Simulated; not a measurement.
# RbFeCl6Mn, r2SCAN: a self-consistent calculation at fixed positions

Program: an electronic-structure code (development build), plane waves with its own PAW datasets. The cell is a crystal's, with a point defect. It was generated, and needn't be a real material.

## Input

Lengths are in Å, energies in eV and positions fractional. Keys for the starting density, mixing and convergence are left out.

```yaml
crystal:
  lattice:
    - [-0.059826, 4.677622, 4.563689]
    - [4.652884, 0.029598, 4.474266]
    - [4.625044, 4.560358, 0.057438]
  atoms:
    - { symbol: Rb, position: [0.241752, 0.237894, 0.259713] }
    - { symbol: Fe, position: [0.741168, 0.769795, 0.739195] }
    - { symbol: Cl, position: [0.768631, 0.236986, 0.221305] }
    - { symbol: Cl, position: [0.240195, 0.763561, 0.246828] }
    - { symbol: Cl, position: [0.205252, 0.787556, 0.763239] }
    - { symbol: Cl, position: [0.794748, 0.2057, 0.758013] }
    - { symbol: Cl, position: [0.23697, 0.226506, 0.777235] }
    - { symbol: Cl, position: [0.784171, 0.777365, 0.217361] }
    - { symbol: Mn, position: [0.997565, 0.998626, 0.003914] }
kpoints:
  mp_grid: { grid: [4, 4, 4], shift: [0.0, 0.5, 0.5] }
magnetization:
  spin_polarized: false
scf:
  occupations: { method: fermi_dirac, width: 0.1015 }
  lower_state_search: "off"
hamiltonian:
  pseudopotentials: { kind: paw }
  xc: r2scan
basis:
  ecutwfc: 500
```

## Result

- Free energy: -18171.7017 eV per cell, -2019.0780 eV per atom (its zero depends on the PAW datasets)
- Energy extrapolated to zero smearing: -18171.4938 eV per cell
- Valence electrons: 82
- k-points at the start of the run: 32
- Spin: not polarised

Electrons near each atom are the smooth valence density's integral over a sphere (radii in Å: Rb 1.40, Fe 1.40, Cl 1.28, Mn 1.40). The spheres may overlap, only waves up to 11 Å⁻¹ are summed, and the values aren't ionic charges.

| Atom | Electrons |
|---|---|
| Rb 1 | 7.51 |
| Fe 2 | 14.55 |
| Cl 3 | 6.32 |
| Cl 4 | 6.28 |
| Cl 5 | 6.37 |
| Cl 6 | 6.38 |
| Cl 7 | 6.35 |
| Cl 8 | 6.48 |
| Mn 9 | 16.20 |

Long-wave Fourier components of the smooth valence density, as its integral over the cell times exp(-iG·r), in electrons:

| h k l | d, Å | Re | Im |
|---|---|---|---|
| 1 0 0 | 5.398 | 18.5 | 7.09 |
| 1 1 1 | 5.308 | 15.2 | -7.23 |
| 0 1 0 | 5.257 | 20.8 | 7.21 |
| 0 0 1 | 5.217 | 15.5 | 6.93 |
| 0 1 1 | 4.668 | 3.72 | 1.66 |
| 1 0 1 | 4.602 | 3.61 | 0.41 |
| 1 1 0 | 4.488 | 3.94 | 1.15 |
| 1 -1 0 | 3.308 | 20.5 | 2.02 |
| 2 1 1 | 3.266 | 19.8 | 4.41 |
| 1 1 2 | 3.247 | 19.4 | -0.25 |
| 1 0 -1 | 3.246 | 20.1 | 0.45 |
| 1 2 1 | 3.225 | 19.6 | 0.48 |
| 0 1 -1 | 3.163 | 19.5 | -2.83 |
| 1 -1 -1 | 2.829 | 11.1 | -7.56 |

This state isn't known to be the ground state.
